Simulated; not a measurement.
# V2O8Cs4Na2, PBE: a self-consistent calculation at fixed positions

Program: an electronic-structure code (development build), plane waves with its own PAW datasets. The cell is strained, with displaced atoms. It was generated, and needn't be a real material.

## Input

Lengths are in Å, energies in eV and positions fractional. Keys for the starting density, mixing and convergence are left out.

```yaml
crystal:
  lattice:
    - [8.567535, -0.035082, -0.009892]
    - [-0.026093, 6.401857, 0.001998]
    - [-0.298278, 0.003156, 6.34194]
  atoms:
    - { symbol: V, position: [0.246737, 0.256687, 0.294586] }
    - { symbol: V, position: [0.766065, 0.748537, 0.717361] }
    - { symbol: O, position: [0.443734, 0.246756, 0.300503] }
    - { symbol: O, position: [0.544445, 0.761601, 0.699832] }
    - { symbol: Cs, position: [0.50449, 0.242904, 0.802735] }
    - { symbol: Cs, position: [0.49757, 0.74102, 0.186797] }
    - { symbol: O, position: [0.17156, 0.257917, 0.557048] }
    - { symbol: O, position: [0.827785, 0.752822, 0.449051] }
    - { symbol: Na, position: [0.031317, 0.258938, 0.865612] }
    - { symbol: Na, position: [0.966971, 0.751034, 0.13499] }
    - { symbol: O, position: [0.823243, 0.514976, 0.858554] }
    - { symbol: O, position: [0.171115, 0.027853, 0.132929] }
    - { symbol: O, position: [0.16581, 0.480969, 0.16477] }
    - { symbol: O, position: [0.818982, 0.966876, 0.851179] }
    - { symbol: Cs, position: [0.81702, 0.26301, 0.349121] }
    - { symbol: Cs, position: [0.189011, 0.749605, 0.654446] }
kpoints:
  mp_grid: { grid: [2, 3, 3], shift: [0.0, 0.0, 0.0] }
magnetization:
  spin_polarized: false
scf:
  occupations: { method: fermi_dirac }
  lower_state_search: "off"
hamiltonian:
  pseudopotentials: { kind: paw }
  xc: pbe
basis:
  ecutwfc: 420
```

## Result

- Free energy: -36034.2784 eV per cell, -2252.1424 eV per atom (its zero depends on the PAW datasets)
- Energy extrapolated to zero smearing: -36034.2784 eV per cell
- Valence electrons: 128
- k-points at the start of the run: 10
- Spin: not polarised

Electrons near each atom are the smooth valence density's integral over a sphere (radii in Å: V 1.40, O 0.95, Cs 1.40, Na 1.40). The spheres may overlap, only waves up to 11 Å⁻¹ are summed, and the values aren't ionic charges.

| Atom | Electrons |
|---|---|
| V 1 | 13.97 |
| V 2 | 13.93 |
| O 3 | 5.68 |
| O 4 | 5.55 |
| Cs 5 | 6.70 |
| Cs 6 | 6.69 |
| O 7 | 5.61 |
| O 8 | 5.61 |
| Na 9 | 8.29 |
| Na 10 | 8.29 |
| O 11 | 5.61 |
| O 12 | 5.56 |
| O 13 | 5.62 |
| O 14 | 5.68 |
| Cs 15 | 6.69 |
| Cs 16 | 6.69 |

Long-wave Fourier components of the smooth valence density, as its integral over the cell times exp(-iG·r), in electrons:

| h k l | d, Å | Re | Im |
|---|---|---|---|
| 1 0 0 | 8.557 | 14.0 | -0.08 |
| 0 1 0 | 6.402 | -1.43 | 0.13 |
| 0 0 1 | 6.342 | 1.79 | 0.54 |
| 1 0 -1 | 5.217 | 33.1 | 1.38 |
| 1 -1 0 | 5.146 | 28.2 | -0.07 |
| 1 1 0 | 5.106 | -31.1 | 0.67 |
| 1 0 1 | 4.982 | -17.8 | 1.07 |
| 0 1 1 | 4.507 | -15.6 | 2.74 |
| 0 1 -1 | 4.504 | 17.0 | -0.60 |
| 2 0 0 | 4.279 | -12.4 | 1.58 |
| 1 -1 -1 | 4.055 | 1.84 | 0.06 |
| 1 1 -1 | 4.033 | -2.05 | -1.10 |
| 1 -1 1 | 3.940 | -13.4 | -1.59 |
| 1 1 1 | 3.923 | 14.6 | -1.89 |

This state isn't known to be the ground state.
